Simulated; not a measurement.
# SmSi2Ru2, PBE +U: a self-consistent calculation at fixed positions

Program: an electronic-structure code (development build), plane waves with its own PAW datasets. The cell matches entry 1538169 of the Crystallography Open Database, at 1.037 times its volume per atom.

## Input

Lengths are in Å, energies in eV and positions fractional. Keys for the starting density, mixing and convergence are left out.

```yaml
crystal:
  lattice:
    - [-2.11101187, 2.11101187, 4.88913589]
    - [2.11101187, -2.11101187, 4.88913589]
    - [2.11101187, 2.11101187, -4.88913589]
  atoms:
    - { symbol: Sm, position: [0.0, 0.0, 0.0], spin: 5.0 }
    - { symbol: Si, position: [0.375, 0.375, 0.0] }
    - { symbol: Si, position: [0.625, 0.625, 0.0] }
    - { symbol: Ru, position: [0.75, 0.25, 0.5], spin: 2.0 }
    - { symbol: Ru, position: [0.25, 0.75, 0.5], spin: 2.0 }
kpoints:
  mp_grid: { grid: [5, 5, 6], shift: [0.0, 0.0, 0.0] }
magnetization:
  spin_polarized: true
scf:
  occupations: { method: fermi_dirac }
hamiltonian:
  pseudopotentials: { kind: paw }
  xc: pbe
  hubbard:
    projectors: all-electron-ortho-atomic
    sites: [{ species: Sm, l: f, u_eff: 7.2 }]
basis:
  ecutwfc: 420
```

## Result

- Free energy: -21276.2477 eV per cell, -4255.2495 eV per atom (its zero depends on the PAW datasets)
- Energy extrapolated to zero smearing: -21276.2035 eV per cell
- Valence electrons: 56
- k-points at the start of the run: 76 (the crystal's symmetry wasn't imposed)
- Spin: collinear
- Total spin moment of the cell: about 5.1 μB

Electrons near each atom are the smooth valence density's integral over a sphere (radii in Å: Sm 1.40, Si 1.40, Ru 1.40). The spheres may overlap, only waves up to 11 Å⁻¹ are summed, and the values aren't ionic charges. The spin moments are the program's own, from other spheres that don't overlap.

| Atom | Electrons | Spin moment, μB |
|---|---|---|
| Sm 1 | 13.56 | 5.09 |
| Si 2 | 3.82 | -0.01 |
| Si 3 | 3.82 | -0.01 |
| Ru 4 | 15.32 | -0.03 |
| Ru 5 | 15.32 | -0.03 |

Eigenvalues of the Hubbard occupation matrices (spin up; spin down):

- Sm 1 4f: 0.01 0.03 1.00 1.00 1.00 1.00 1.00; 0.00 0.00 0.00 0.00 0.00 0.00 0.01

Long-wave Fourier components of the smooth valence density, as its integral over the cell times exp(-iG·r), in electrons:

| h k l | d, Å | Re | Im |
|---|---|---|---|
| 1 1 -1 | 4.889 | -14.1 | 0.00 |
| 0 1 0 | 3.876 | 7.94 | 0.00 |
| 0 1 -1 | 3.876 | 7.94 | 0.00 |
| 1 0 0 | 3.876 | 7.94 | 0.00 |
| 1 0 -1 | 3.876 | 7.94 | 0.00 |
| 0 0 1 | 2.985 | -8.63 | 0.00 |
| 1 -1 0 | 2.985 | -8.63 | 0.00 |
| 1 2 -2 | 2.580 | 8.15 | 0.00 |
| 1 2 -1 | 2.580 | 8.15 | 0.00 |
| 2 1 -2 | 2.580 | 8.15 | 0.00 |
| 2 1 -1 | 2.580 | 8.15 | 0.00 |
| 0 2 -1 | 2.548 | 23.4 | 0.00 |
| 1 1 0 | 2.548 | 23.4 | 0.00 |
| 1 1 -2 | 2.548 | 23.4 | 0.00 |

A later search on this cell and these settings reached a lower state, so the state above isn't the ground state. An open f shell has many self-consistent states, and a run often ends in a higher one.
